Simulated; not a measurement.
# Ga14Rb2, a composed functional: a self-consistent calculation at fixed positions

Program: an electronic-structure code (development build), plane waves with its own PAW datasets. The cell is strained, with displaced atoms. It was generated, and needn't be a real material.

## Input

Lengths are in Å, energies in eV and positions fractional. Keys for the starting density, mixing and convergence are left out.

```yaml
crystal:
  lattice:
    - [5.682121, 3.398054, 0.062604]
    - [5.621515, -3.293125, 0.092697]
    - [-2.036177, -3.319613, -9.682997]
  atoms:
    - { symbol: Ga, position: [0.771874, 0.11231, 0.560798] }
    - { symbol: Ga, position: [0.253955, 0.860948, 0.426819] }
    - { symbol: Ga, position: [0.585612, 0.461494, 0.111032] }
    - { symbol: Ga, position: [0.44163, 0.571269, 0.857275] }
    - { symbol: Ga, position: [0.553838, 0.181036, 0.277006] }
    - { symbol: Ga, position: [0.543208, 0.752505, 0.742408] }
    - { symbol: Ga, position: [0.515868, 0.168434, 0.737223] }
    - { symbol: Ga, position: [0.008975, 0.252808, 0.268668] }
    - { symbol: Ga, position: [0.541918, 0.827574, 0.253617] }
    - { symbol: Ga, position: [0.959882, 0.724627, 0.733542] }
    - { symbol: Rb, position: [0.05003, 0.211074, 0.880746] }
    - { symbol: Rb, position: [0.861764, 0.811578, 0.092167] }
    - { symbol: Ga, position: [0.816278, 0.845331, 0.438095] }
    - { symbol: Ga, position: [0.69494, 0.621363, 0.550178] }
    - { symbol: Ga, position: [0.221349, 0.140802, 0.56964] }
    - { symbol: Ga, position: [0.302969, 0.405147, 0.450818] }
kpoints:
  mp_grid: { grid: [4, 3, 2], shift: [0.0, 0.0, 0.0] }
magnetization:
  spin_polarized: false
scf:
  occupations: { method: fermi_dirac }
  lower_state_search: "off"
hamiltonian:
  pseudopotentials: { kind: paw }
  xc: { exchange: r2scan, correlation: pbesol }
basis:
  ecutwfc: 500
```

## Result

- Free energy: -59701.6155 eV per cell, -3731.3510 eV per atom (its zero depends on the PAW datasets)
- Energy extrapolated to zero smearing: -59701.5811 eV per cell
- Valence electrons: 200
- k-points at the start of the run: 14
- Spin: not polarised

Electrons near each atom are the smooth valence density's integral over a sphere (radii in Å: Ga 1.40, Rb 1.40). The spheres may overlap, only waves up to 11 Å⁻¹ are summed, and the values aren't ionic charges.

| Atom | Electrons |
|---|---|
| Ga 1 | 12.35 |
| Ga 2 | 12.20 |
| Ga 3 | 12.05 |
| Ga 4 | 12.23 |
| Ga 5 | 12.21 |
| Ga 6 | 12.35 |
| Ga 7 | 12.12 |
| Ga 8 | 11.96 |
| Ga 9 | 12.19 |
| Ga 10 | 12.04 |
| Rb 11 | 7.48 |
| Rb 12 | 7.51 |
| Ga 13 | 12.72 |
| Ga 14 | 12.20 |
| Ga 15 | 12.36 |
| Ga 16 | 11.99 |

Long-wave Fourier components of the smooth valence density, as the integral over the cell of the density times exp(-iG·r), in electrons:

| h k l | d, Å | Re | Im |
|---|---|---|---|
| 0 0 1 | 9.669 | -45.9 | 2.71 |
| 1 0 -1 | 5.697 | -8.07 | 5.21 |
| 0 1 0 | 5.626 | 8.71 | 6.40 |
| 1 1 0 | 5.518 | -7.19 | -1.76 |
| 1 0 0 | 5.378 | -31.1 | 17.0 |
| 1 1 -1 | 5.312 | 22.0 | -5.45 |
| 0 1 1 | 5.275 | -35.2 | -5.86 |
| 0 0 2 | 4.835 | -15.1 | 2.37 |
| 1 0 -2 | 4.544 | -5.74 | -8.48 |
| 0 1 -1 | 4.534 | -10.1 | 6.12 |
| 1 1 1 | 4.401 | 12.7 | -7.75 |
| 1 1 -2 | 4.102 | 18.8 | -3.52 |
| 1 0 1 | 4.092 | -2.91 | 2.09 |
| 0 1 2 | 4.027 | -11.7 | 0.27 |

This state isn't known to be the ground state.
